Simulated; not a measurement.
# Rh6P4Mg, r2SCAN: a self-consistent calculation at fixed positions

Program: an electronic-structure code (development build), plane waves with its own PAW datasets. The cell is strained, with displaced atoms. It was generated, and needn't be a real material.

## Input

Lengths are in Å, energies in eV and positions fractional. Keys for the starting density, mixing and convergence are left out.

```yaml
crystal:
  lattice:
    - [3.425451, 6.135106, -0.081901]
    - [-3.586622, 6.228158, -0.149647]
    - [0.033916, -0.066928, 3.683943]
  atoms:
    - { symbol: Rh, position: [0.179002, 0.604148, 0.5241] }
    - { symbol: Rh, position: [0.587998, 0.232553, 0.441965] }
    - { symbol: Rh, position: [0.260709, 0.144762, 0.436322] }
    - { symbol: Rh, position: [0.539203, 0.956022, 0.996274] }
    - { symbol: Rh, position: [0.933727, 0.523589, 0.05993] }
    - { symbol: Rh, position: [0.503043, 0.583546, 0.037372] }
    - { symbol: P, position: [0.334133, 0.358364, 0.985333] }
    - { symbol: Mg, position: [0.029017, 0.940734, 0.969047] }
    - { symbol: P, position: [0.827273, 0.348621, 0.508328] }
    - { symbol: P, position: [0.390917, 0.813907, 0.47771] }
    - { symbol: P, position: [0.765104, 0.817626, 0.503109] }
kpoints:
  mp_grid: { grid: [3, 3, 5], shift: [0.0, 0.0, 0.0] }
magnetization:
  spin_polarized: false
scf:
  occupations: { method: cold, width: 0.0398 }
  lower_state_search: "off"
hamiltonian:
  pseudopotentials: { kind: paw }
  xc: r2scan
basis:
  ecutwfc: 500
```

## Result

- Free energy: -43460.1557 eV per cell, -3950.9232 eV per atom (its zero depends on the PAW datasets)
- Energy extrapolated to zero smearing: -43460.1555 eV per cell
- Valence electrons: 132
- k-points at the start of the run: 23
- Spin: not polarised

Electrons near each atom are the smooth valence density's integral over a sphere (radii in Å: Rh 1.40, P 1.39, Mg 1.40). The spheres may overlap, only waves up to 11 Å⁻¹ are summed, and the values aren't ionic charges.

| Atom | Electrons |
|---|---|
| Rh 1 | 16.58 |
| Rh 2 | 16.68 |
| Rh 3 | 16.81 |
| Rh 4 | 16.86 |
| Rh 5 | 16.42 |
| Rh 6 | 16.62 |
| P 7 | 5.33 |
| Mg 8 | 8.82 |
| P 9 | 4.73 |
| P 10 | 5.59 |
| P 11 | 5.02 |

Long-wave Fourier components of the smooth valence density, as the integral over the cell of the density times exp(-iG·r), in electrons:

| h k l | d, Å | Re | Im |
|---|---|---|---|
| 1 1 0 | 6.177 | -12.8 | 7.73 |
| 0 1 0 | 6.165 | -7.80 | 0.39 |
| 1 0 0 | 6.030 | -17.2 | -10.8 |
| 0 0 1 | 3.682 | 3.23 | -13.1 |
| 1 2 0 | 3.591 | -8.09 | 2.28 |
| 2 1 0 | 3.511 | -3.42 | 1.94 |
| 1 -1 0 | 3.505 | -12.8 | -8.80 |
| 1 1 -1 | 3.215 | -0.14 | -22.6 |
| 0 1 -1 | 3.209 | 3.92 | 17.9 |
| 1 0 -1 | 3.145 | -2.15 | 11.9 |
| 1 0 1 | 3.139 | -0.03 | 21.1 |
| 0 1 1 | 3.114 | -9.32 | 24.0 |
| 1 1 1 | 3.113 | -7.18 | -12.4 |
| 2 2 0 | 3.088 | 16.0 | 17.1 |

This state isn't known to be the ground state.
